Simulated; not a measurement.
# MnNbF6, PBE +U: a self-consistent calculation at fixed positions

Program: an electronic-structure code (development build), plane waves with its own PAW datasets. The cell is strained, with displaced atoms. It was generated, and needn't be a real material. It carries a charge of +1 e.

## Input

Lengths are in Å, energies in eV and positions fractional. Keys for the starting density, mixing and convergence are left out.

```yaml
crystal:
  lattice:
    - [5.335041, 0.029167, 0.081129]
    - [-2.642261, 4.660342, 0.016125]
    - [0.055471, -3.058269, 4.907273]
  atoms:
    - { symbol: Mn, position: [0.487849, 0.007408, 0.500548] }
    - { symbol: Nb, position: [0.997723, 0.984139, 0.994565] }
    - { symbol: F, position: [0.358189, 0.484802, 0.238803] }
    - { symbol: F, position: [0.773164, 0.111457, 0.240108] }
    - { symbol: F, position: [0.130556, 0.880885, 0.226844] }
    - { symbol: F, position: [0.627348, 0.51226, 0.753912] }
    - { symbol: F, position: [0.21598, 0.890331, 0.761066] }
    - { symbol: F, position: [0.866179, 0.099097, 0.757615] }
kpoints:
  mp_grid: { grid: [4, 5, 4], shift: [0.5, 0.0, 0.0] }
magnetization:
  spin_polarized: true
scf:
  occupations: { method: fermi_dirac }
hamiltonian:
  pseudopotentials: { kind: paw }
  xc: pbe
  hubbard:
    projectors: all-electron-ortho-atomic
    sites:
      - { species: Mn, l: d, u: 2.98, j: 0.81 }
      - { species: Nb, l: d, u: 2.64, j: 0.58 }
total_charge: 1
basis:
  ecutwfc: 420
```

## Result

- Free energy: -13309.6716 eV per cell, -1663.7089 eV per atom (its zero depends on the PAW datasets)
- Energy extrapolated to zero smearing: -13309.6716 eV per cell
- Valence electrons: 69
- k-points at the start of the run: 40
- Spin: collinear
- Total spin moment of the cell: about 5.0 μB

Electrons near each atom are the smooth valence density's integral over a sphere (radii in Å: Mn 1.40, Nb 1.40, F 0.96). The spheres may overlap, only waves up to 11 Å⁻¹ are summed, and the values aren't ionic charges. The spin moments are the program's own, from other spheres that don't overlap.

| Atom | Electrons | Spin moment, μB |
|---|---|---|
| Mn 1 | 13.77 | 4.22 |
| Nb 2 | 11.69 | 0.03 |
| F 3 | 6.66 | 0.01 |
| F 4 | 6.72 | 0.01 |
| F 5 | 6.72 | 0.01 |
| F 6 | 6.68 | 0.02 |
| F 7 | 6.77 | 0.01 |
| F 8 | 6.69 | 0.01 |

Long-wave Fourier components of the smooth valence density, as the integral over the cell of the density times exp(-iG·r), in electrons:

| h k l | d, Å | Re | Im |
|---|---|---|---|
| 0 0 1 | 4.942 | -0.46 | 0.39 |
| 1 0 0 | 4.488 | -0.88 | -0.97 |
| 0 1 -1 | 4.428 | -1.15 | 0.94 |
| 1 -1 0 | 4.386 | 0.43 | -2.08 |
| 0 1 0 | 3.997 | 26.3 | 0.66 |
| 1 -1 1 | 3.941 | 26.5 | 1.92 |
| 1 0 -1 | 3.876 | 26.1 | 0.11 |
| 1 0 1 | 2.954 | 11.5 | 0.37 |
| 0 1 -2 | 2.871 | 10.2 | -0.27 |
| 1 -1 -1 | 2.870 | 10.1 | -1.08 |
| 1 1 -1 | 2.703 | 3.97 | 0.40 |
| 1 -2 1 | 2.678 | 2.66 | 1.11 |
| 2 -1 0 | 2.667 | -1.21 | 1.11 |
| 0 1 1 | 2.531 | -4.14 | 1.97 |

This state isn't known to be the ground state.
